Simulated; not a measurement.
# S8La4Cd2, PBEsol: a self-consistent calculation at fixed positions

Program: an electronic-structure code (development build), plane waves with its own PAW datasets. The cell is a known structure type with other elements put in, at an estimated volume, with no exact symmetry. It was generated, and needn't be a real material.

## Input

Lengths are in Å, energies in eV and positions fractional. Keys for the starting density, mixing and convergence are left out.

```yaml
crystal:
  lattice:
    - [0.18972331, 5.69200268, 5.85796389]
    - [6.16431711, 0.14173375, 5.90595444]
    - [6.00446291, 5.58013803, 0.30158796]
  atoms:
    - { symbol: S, position: [0.365281, 0.382111, 0.378716] }
    - { symbol: S, position: [0.369671, 0.884992, 0.876918] }
    - { symbol: S, position: [0.368494, 0.379636, 0.884098] }
    - { symbol: S, position: [0.857085, 0.388276, 0.869065] }
    - { symbol: S, position: [0.859937, 0.396326, 0.380757] }
    - { symbol: S, position: [0.860733, 0.880096, 0.866294] }
    - { symbol: S, position: [0.407529, 0.877126, 0.354207] }
    - { symbol: S, position: [0.86616, 0.867644, 0.392194] }
    - { symbol: La, position: [0.627927, 0.603397, 0.664221] }
    - { symbol: La, position: [0.1044, 0.626794, 0.625713] }
    - { symbol: La, position: [0.639967, 0.610298, 0.136571] }
    - { symbol: La, position: [0.609172, 0.138535, 0.620854] }
    - { symbol: Cd, position: [0.010689, 0.995388, 0.006952] }
    - { symbol: Cd, position: [0.246874, 0.248471, 0.261195] }
kpoints:
  mp_grid: { grid: [3, 3, 3], shift: [0.0, 0.0, 0.0] }
magnetization:
  spin_polarized: false
scf:
  occupations: { method: cold, width: 0.0146 }
  lower_state_search: "off"
hamiltonian:
  pseudopotentials: { kind: paw }
  xc: pbesol
basis:
  ecutwfc: 420
```

## Result

- Free energy: -48113.3903 eV per cell, -3436.6707 eV per atom (its zero depends on the PAW datasets)
- Energy extrapolated to zero smearing: -48113.3903 eV per cell
- Valence electrons: 132
- k-points at the start of the run: 14
- Spin: not polarised

Electrons near each atom are the smooth valence density's integral over a sphere (radii in Å: S 1.32, La 1.40, Cd 1.40). The spheres may overlap, only waves up to 11 Å⁻¹ are summed, and the values aren't ionic charges.

| Atom | Electrons |
|---|---|
| S 1 | 5.39 |
| S 2 | 5.40 |
| S 3 | 5.39 |
| S 4 | 5.53 |
| S 5 | 5.42 |
| S 6 | 5.32 |
| S 7 | 5.29 |
| S 8 | 5.42 |
| La 9 | 8.34 |
| La 10 | 8.23 |
| La 11 | 8.27 |
| La 12 | 8.23 |
| Cd 13 | 18.72 |
| Cd 14 | 18.76 |

Long-wave Fourier components of the smooth valence density, as its integral over the cell times exp(-iG·r), in electrons:

| h k l | d, Å | Re | Im |
|---|---|---|---|
| 1 1 1 | 6.885 | 8.28 | 3.64 |
| 0 1 0 | 6.653 | 3.67 | -6.40 |
| 1 0 0 | 6.604 | 5.59 | -4.88 |
| 0 0 1 | 6.423 | 5.67 | -5.87 |
| 0 1 1 | 5.981 | 0.40 | 0.81 |
| 1 1 0 | 5.719 | -2.38 | -1.13 |
| 1 0 1 | 5.561 | -2.06 | -1.00 |
| 1 2 1 | 4.262 | 31.7 | -1.42 |
| 1 1 2 | 4.079 | 31.6 | 0.75 |
| 2 1 1 | 4.079 | 31.2 | -4.77 |
| 1 -1 0 | 4.066 | 31.5 | -5.53 |
| 1 0 -1 | 4.016 | 30.9 | -0.12 |
| 0 1 -1 | 3.901 | 30.5 | 3.52 |
| 1 2 2 | 3.647 | 19.7 | -25.7 |

This state isn't known to be the ground state.
